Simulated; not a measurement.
# Ba2H2I, PBE: a self-consistent calculation at fixed positions

Program: an electronic-structure code (development build), plane waves with its own PAW datasets. The cell is a crystal's, with a point defect. It was generated, and needn't be a real material.

## Input

Lengths are in Å, energies in eV and positions fractional. Keys for the starting density, mixing and convergence are left out.

```yaml
crystal:
  lattice:
    - [4.768303, -0.000583, 0.000945]
    - [-0.000583, 4.774475, 6.9e-05]
    - [0.001541, 0.000113, 7.77366]
  atoms:
    - { symbol: Ba, position: [0.964545, 0.501803, 0.195722] }
    - { symbol: Ba, position: [0.475268, 0.006834, 0.812321] }
    - { symbol: H, position: [0.003757, 0.980517, 0.00485] }
    - { symbol: H, position: [0.473186, 0.515909, 0.97577] }
    - { symbol: I, position: [0.992844, 0.49012, 0.674749] }
kpoints:
  mp_grid: { grid: [4, 4, 3], shift: [0.0, 0.5, 0.0] }
magnetization:
  spin_polarized: false
scf:
  occupations: { method: fermi_dirac }
  lower_state_search: "off"
hamiltonian:
  pseudopotentials: { kind: paw }
  xc: pbe
basis:
  ecutwfc: 420
```

## Result

- Free energy: -19447.6968 eV per cell, -3889.5394 eV per atom (its zero depends on the PAW datasets)
- Energy extrapolated to zero smearing: -19447.6472 eV per cell
- Valence electrons: 39
- k-points at the start of the run: 24
- Spin: not polarised

Electrons near each atom are the smooth valence density's integral over a sphere (radii in Å: Ba 1.40, H 0.66, I 1.40). The spheres may overlap, only waves up to 11 Å⁻¹ are summed, and the values aren't ionic charges.

| Atom | Electrons |
|---|---|
| Ba 1 | 7.30 |
| Ba 2 | 7.34 |
| H 3 | 0.61 |
| H 4 | 0.61 |
| I 5 | 15.14 |

Long-wave Fourier components of the smooth valence density, as its integral over the cell times exp(-iG·r), in electrons:

| h k l | d, Å | Re | Im |
|---|---|---|---|
| 0 0 1 | 7.774 | 0.85 | 13.9 |
| 0 1 0 | 4.774 | -13.5 | -0.82 |
| 1 0 0 | 4.768 | 13.4 | 0.79 |
| 0 1 1 | 4.068 | 6.94 | -1.11 |
| 0 1 -1 | 4.068 | 5.03 | 2.14 |
| 1 0 1 | 4.065 | -4.63 | 1.10 |
| 1 0 -1 | 4.064 | -7.32 | -1.83 |
| 0 0 2 | 3.887 | -12.7 | -9.35 |
| 1 -1 0 | 3.374 | -17.5 | -1.49 |
| 1 1 0 | 3.373 | -17.5 | -2.39 |
| 1 -1 1 | 3.096 | 3.53 | -9.62 |
| 1 -1 -1 | 3.095 | 4.20 | 8.54 |
| 1 1 1 | 3.095 | 4.47 | -8.81 |
| 1 1 -1 | 3.094 | 3.21 | 9.29 |

This state isn't known to be the ground state.
